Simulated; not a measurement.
# Ge2, a composed functional: a self-consistent calculation at fixed positions

Program: an electronic-structure code (development build), plane waves with its own PAW datasets. The cell is a known structure type with other elements put in, then strained and with its atoms displaced. It was generated, and needn't be a real material.

## Input

Lengths are in Å, energies in eV and positions fractional. Keys for the starting density, mixing and convergence are left out.

```yaml
crystal:
  lattice:
    - [2.960981, -0.003713, -0.003787]
    - [-1.483706, 2.543649, 0.009999]
    - [-0.005992, 0.014808, 4.700808]
  atoms:
    - { symbol: Ge, position: [0.455353, 0.618215, 0.316877] }
    - { symbol: Ge, position: [0.609826, 0.302237, 0.729808] }
kpoints:
  mp_grid: { grid: [7, 7, 4], shift: [0.0, 0.0, 0.0] }
magnetization:
  spin_polarized: false
scf:
  occupations: { method: tetrahedron }
  lower_state_search: "off"
hamiltonian:
  pseudopotentials: { kind: paw }
  xc: { exchange: b88, correlation: none }
basis:
  ecutwfc: 420
```

## Result

- Free energy: -8523.1482 eV per cell, -4261.5741 eV per atom (its zero depends on the PAW datasets)
- Valence electrons: 28
- k-points at the start of the run: 99
- Spin: not polarised

Electrons near each atom are the smooth valence density's integral over a sphere (radii in Å: Ge 1.40). The spheres may overlap, only waves up to 11 Å⁻¹ are summed, and the values aren't ionic charges.

| Atom | Electrons |
|---|---|
| Ge 1 | 12.99 |
| Ge 2 | 12.99 |

Long-wave Fourier components of the smooth valence density, as its integral over the cell times exp(-iG·r), in electrons:

| h k l | d, Å | Re | Im |
|---|---|---|---|
| 0 0 1 | 4.701 | -6.25 | 0.92 |
| 1 -1 0 | 2.561 | 1.45 | -0.71 |
| 1 0 0 | 2.556 | -15.2 | 3.16 |
| 0 1 0 | 2.542 | -9.26 | -2.36 |
| 0 0 2 | 2.350 | -13.4 | 4.05 |
| 1 -1 -1 | 2.254 | -15.1 | 4.79 |
| 1 0 1 | 2.246 | -3.12 | 1.14 |
| 1 0 -1 | 2.244 | 11.0 | -0.64 |
| 1 -1 1 | 2.244 | 12.2 | -8.40 |
| 0 1 1 | 2.242 | 15.2 | 1.57 |
| 0 1 -1 | 2.230 | -9.62 | -4.03 |
| 1 -1 -2 | 1.736 | 5.62 | -0.92 |
| 0 1 2 | 1.731 | 0.40 | -0.02 |
| 1 0 2 | 1.731 | 11.2 | -6.10 |

This state isn't known to be the ground state.
